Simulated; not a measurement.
# Gd2Ir3, PBE: a self-consistent calculation at fixed positions

Program: an electronic-structure code (development build), plane waves with its own PAW datasets. The cell is a crystal's, with a point defect. It was generated, and needn't be a real material.

## Input

Lengths are in Å, energies in eV and positions fractional. Keys for the starting density, mixing and convergence are left out.

```yaml
crystal:
  lattice:
    - [0.011716, 3.863194, 3.86413]
    - [3.914269, -0.007764, 3.88361]
    - [3.910466, 3.878871, -0.003961]
  atoms:
    - { symbol: Gd, position: [0.998401, 0.000924, 0.006022], spin: 7.0 }
    - { symbol: Gd, position: [0.24227, 0.243595, 0.255498], spin: 7.0 }
    - { symbol: Ir, position: [0.628824, 0.62261, 0.621772], spin: 1.0 }
    - { symbol: Ir, position: [0.118661, 0.630499, 0.630383], spin: 1.0 }
    - { symbol: Ir, position: [0.626181, 0.633366, 0.121022], spin: 1.0 }
kpoints:
  mp_grid: { grid: [4, 4, 4], shift: [0.5, 0.5, 0.0] }
magnetization:
  spin_polarized: true
scf:
  occupations: { method: fermi_dirac }
hamiltonian:
  pseudopotentials: { kind: paw }
  xc: pbe
basis:
  ecutwfc: 420
```

## Result

- Free energy: -54472.1030 eV per cell, -10894.4206 eV per atom (its zero depends on the PAW datasets)
- Energy extrapolated to zero smearing: -54471.9946 eV per cell
- Valence electrons: 87
- k-points at the start of the run: 32
- Spin: collinear
- Total spin moment of the cell: about 13.5 μB

Electrons near each atom are the smooth valence density's integral over a sphere (radii in Å: Gd 1.40, Ir 1.40). The spheres may overlap, only waves up to 11 Å⁻¹ are summed, and the values aren't ionic charges. The spin moments are the program's own, from other spheres that don't overlap.

| Atom | Electrons | Spin moment, μB |
|---|---|---|
| Gd 1 | 15.70 | 7.03 |
| Gd 2 | 15.70 | 7.02 |
| Ir 3 | 15.82 | -0.30 |
| Ir 4 | 15.83 | -0.29 |
| Ir 5 | 15.82 | -0.30 |

Long-wave Fourier components of the smooth valence density, as its integral over the cell times exp(-iG·r), in electrons:

| h k l | d, Å | Re | Im |
|---|---|---|---|
| 0 1 0 | 4.499 | -13.3 | 15.2 |
| 0 0 1 | 4.493 | 4.05 | -4.31 |
| 1 1 1 | 4.487 | 2.71 | 4.40 |
| 1 0 0 | 4.469 | 5.47 | -3.32 |
| 0 1 1 | 3.906 | -0.06 | -12.8 |
| 1 1 0 | 3.876 | -0.86 | -13.2 |
| 1 0 1 | 3.875 | -0.34 | 11.6 |
| 1 2 1 | 2.757 | 28.0 | -1.06 |
| 1 1 2 | 2.754 | 10.2 | -1.26 |
| 0 1 -1 | 2.749 | 28.0 | 1.67 |
| 1 -1 0 | 2.748 | 28.0 | -0.40 |
| 1 0 -1 | 2.746 | 10.1 | 0.48 |
| 2 1 1 | 2.732 | 10.1 | 0.40 |
| 1 2 2 | 2.355 | 14.4 | -13.7 |

This state isn't known to be the ground state.
